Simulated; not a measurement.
# SiRhSc, PBEsol: a self-consistent calculation at fixed positions

Program: an electronic-structure code (development build), plane waves with its own PAW datasets. The cell is a known structure type with other elements put in, at an estimated volume. It was generated, and needn't be a real material.

## Input

Lengths are in Å, energies in eV and positions fractional. Keys for the starting density, mixing and convergence are left out.

```yaml
crystal:
  lattice:
    - [0.0, 2.974161, 2.974161]
    - [2.974161, 0.0, 2.974161]
    - [2.974161, 2.974161, 0.0]
  atoms:
    - { symbol: Si, position: [0.0, 0.0, 0.0] }
    - { symbol: Rh, position: [0.75, 0.75, 0.75] }
    - { symbol: Sc, position: [0.5, 0.5, 0.5] }
kpoints:
  mp_grid: { grid: [5, 5, 5], shift: [0.0, 0.0, 0.0] }
magnetization:
  spin_polarized: false
scf:
  occupations: { method: fermi_dirac, width: 0.0102 }
  lower_state_search: "off"
hamiltonian:
  pseudopotentials: { kind: paw }
  xc: pbesol
basis:
  ecutwfc: 420
```

## Result

- Free energy: -9073.7940 eV per cell, -3024.5980 eV per atom (its zero depends on the PAW datasets)
- Energy extrapolated to zero smearing: -9073.7925 eV per cell
- Valence electrons: 32
- k-points at the start of the run: 10
- Spin: not polarised

Electrons near each atom are the smooth valence density's integral over a sphere (radii in Å: Si 1.40, Rh 1.40, Sc 1.40). The spheres may overlap, only waves up to 11 Å⁻¹ are summed, and the values aren't ionic charges.

| Atom | Electrons |
|---|---|
| Si 1 | 3.38 |
| Rh 2 | 16.60 |
| Sc 3 | 9.84 |

Long-wave Fourier components of the smooth valence density, as the integral over the cell of the density times exp(-iG·r), in electrons:

| h k l | d, Å | Re | Im |
|---|---|---|---|
| 0 0 1 | 3.434 | -5.56 | 11.9 |
| 0 1 0 | 3.434 | -5.56 | 11.9 |
| 1 0 0 | 3.434 | -5.56 | 11.9 |
| 1 1 1 | 3.434 | -5.56 | -11.9 |
| 0 1 1 | 2.974 | -3.36 | 0.00 |
| 1 0 1 | 2.974 | -3.36 | 0.00 |
| 1 1 0 | 2.974 | -3.36 | 0.00 |
| 0 1 -1 | 2.103 | 11.6 | 0.00 |
| 1 0 -1 | 2.103 | 11.6 | 0.00 |
| 1 1 2 | 2.103 | 11.6 | 0.00 |
| 1 2 1 | 2.103 | 11.6 | 0.00 |
| 1 -1 0 | 2.103 | 11.6 | 0.00 |
| 2 1 1 | 2.103 | 11.6 | 0.00 |
| 0 1 2 | 1.794 | -3.57 | -5.43 |

This state isn't known to be the ground state.
